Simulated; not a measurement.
# Rh2MnSn, a composed functional: a self-consistent calculation at fixed positions

Program: an electronic-structure code (development build), plane waves with its own PAW datasets. The cell is a slab in vacuum. It was generated, and needn't be a real material.

## Input

Lengths are in Å, energies in eV and positions fractional. Keys for the starting density, mixing and convergence are left out.

```yaml
crystal:
  lattice:
    - [4.472333, 0.0, 0.0]
    - [2.342234, 3.877739, 0.0]
    - [0.0, 0.0, 14.748106]
  atoms:
    - { symbol: Rh, position: [0.499442, 0.444736, 0.138293] }
    - { symbol: Rh, position: [0.81761, 0.786067, 0.031552] }
    - { symbol: Mn, position: [0.146106, 0.108419, 0.093644] }
    - { symbol: Sn, position: [0.82614, 0.791494, 0.208686] }
kpoints:
  mp_grid: { grid: [5, 5, 1], shift: [0.5, 0.0, 0.0] }
magnetization:
  spin_polarized: false
scf:
  occupations: { method: fermi_dirac }
  lower_state_search: "off"
hamiltonian:
  pseudopotentials: { kind: paw }
  xc:
    exchange: { pbe: { weight: 1.0, kappa: 1.195, mu: 0.1524 } }
    correlation: pbesol
basis:
  ecutwfc: 420
```

## Result

- Free energy: -22582.8268 eV per cell, -5645.7067 eV per atom (its zero depends on the PAW datasets)
- Energy extrapolated to zero smearing: -22582.6434 eV per cell
- Valence electrons: 63
- k-points at the start of the run: 13
- Spin: not polarised

Electrons near each atom are the smooth valence density's integral over a sphere (radii in Å: Rh 1.40, Mn 1.40, Sn 1.40). The spheres may overlap, only waves up to 11 Å⁻¹ are summed, and the values aren't ionic charges.

| Atom | Electrons |
|---|---|
| Rh 1 | 16.12 |
| Rh 2 | 15.96 |
| Mn 3 | 14.22 |
| Sn 4 | 12.23 |

Long-wave Fourier components of the smooth valence density, as its integral over the cell times exp(-iG·r), in electrons:

| h k l | d, Å | Re | Im |
|---|---|---|---|
| 0 0 1 | 14.748 | 42.8 | -37.3 |
| 0 0 2 | 7.374 | 6.28 | -40.6 |
| 0 0 3 | 4.916 | -10.8 | -19.9 |
| 1 1 0 | 3.920 | -5.65 | 6.91 |
| 0 1 0 | 3.878 | 2.53 | 9.99 |
| 1 0 0 | 3.828 | 4.10 | 10.7 |
| 1 1 1 | 3.788 | 0.40 | 2.22 |
| 1 1 -1 | 3.788 | -8.84 | 2.16 |
| 0 1 1 | 3.750 | 7.35 | 6.45 |
| 0 1 -1 | 3.750 | -0.74 | 4.39 |
| 1 0 1 | 3.705 | 9.22 | 5.88 |
| 1 0 -1 | 3.705 | -1.34 | 5.20 |
| 0 0 4 | 3.687 | -6.36 | -4.88 |
| 1 1 2 | 3.461 | -5.26 | -7.29 |

This state isn't known to be the ground state.
